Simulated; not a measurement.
# Cu2Rh4S8, PBE: a self-consistent calculation at fixed positions

Program: an electronic-structure code (development build), plane waves with its own PAW datasets. The cell is strained, with displaced atoms. It was generated, and needn't be a real material.

## Input

Lengths are in Å, energies in eV and positions fractional. Keys for the starting density, mixing and convergence are left out.

```yaml
crystal:
  lattice:
    - [-0.008807, 4.916879, 4.980261]
    - [5.067758, -0.027524, 4.998978]
    - [4.989528, 4.857367, 0.050706]
  atoms:
    - { symbol: Cu, position: [0.997815, 0.002213, 0.99997] }
    - { symbol: Cu, position: [0.246201, 0.240431, 0.248059] }
    - { symbol: Rh, position: [0.639167, 0.622141, 0.621085] }
    - { symbol: Rh, position: [0.139489, 0.626696, 0.616184] }
    - { symbol: Rh, position: [0.637514, 0.614426, 0.138516] }
    - { symbol: Rh, position: [0.629962, 0.137005, 0.613959] }
    - { symbol: S, position: [0.372441, 0.370307, 0.387818] }
    - { symbol: S, position: [0.409197, 0.862154, 0.871643] }
    - { symbol: S, position: [0.379706, 0.393813, 0.861798] }
    - { symbol: S, position: [0.88126, 0.385662, 0.865891] }
    - { symbol: S, position: [0.856523, 0.380142, 0.383809] }
    - { symbol: S, position: [0.85725, 0.854447, 0.884492] }
    - { symbol: S, position: [0.392452, 0.827827, 0.395289] }
    - { symbol: S, position: [0.865752, 0.880223, 0.381557] }
kpoints:
  mp_grid: { grid: [3, 3, 3], shift: [0.0, 0.5, 0.5] }
magnetization:
  spin_polarized: false
scf:
  occupations: { method: fermi_dirac }
  lower_state_search: "off"
hamiltonian:
  pseudopotentials: { kind: paw }
  xc: pbe
basis:
  ecutwfc: 420
```

## Result

- Free energy: -46084.0722 eV per cell, -3291.7194 eV per atom (its zero depends on the PAW datasets)
- Energy extrapolated to zero smearing: -46083.9343 eV per cell
- Valence electrons: 154
- k-points at the start of the run: 14
- Spin: not polarised

Electrons near each atom are the smooth valence density's integral over a sphere (radii in Å: Cu 1.40, Rh 1.40, S 1.32). The spheres may overlap, only waves up to 11 Å⁻¹ are summed, and the values aren't ionic charges.

| Atom | Electrons |
|---|---|
| Cu 1 | 18.86 |
| Cu 2 | 18.83 |
| Rh 3 | 16.43 |
| Rh 4 | 16.39 |
| Rh 5 | 16.50 |
| Rh 6 | 16.34 |
| S 7 | 5.38 |
| S 8 | 5.34 |
| S 9 | 5.42 |
| S 10 | 5.41 |
| S 11 | 5.55 |
| S 12 | 5.41 |
| S 13 | 5.54 |
| S 14 | 5.42 |

Long-wave Fourier components of the smooth valence density, as its integral over the cell times exp(-iG·r), in electrons:

| h k l | d, Å | Re | Im |
|---|---|---|---|
| 0 1 0 | 5.780 | -6.33 | 3.73 |
| 1 0 0 | 5.753 | -3.77 | 6.77 |
| 1 1 1 | 5.738 | -7.77 | -3.52 |
| 0 0 1 | 5.661 | -6.91 | 2.36 |
| 0 1 1 | 5.032 | 1.71 | -1.44 |
| 1 1 0 | 4.964 | 1.24 | -1.56 |
| 1 0 1 | 4.900 | 3.17 | -0.60 |
| 1 2 1 | 3.559 | 31.2 | 0.18 |
| 1 -1 0 | 3.542 | 31.2 | -0.55 |
| 1 0 -1 | 3.509 | 31.0 | 0.38 |
| 2 1 1 | 3.499 | 31.1 | 1.49 |
| 1 1 2 | 3.480 | 31.0 | 4.11 |
| 0 1 -1 | 3.476 | 31.3 | 0.48 |
| 0 2 1 | 3.048 | 28.1 | 29.3 |

This state isn't known to be the ground state.
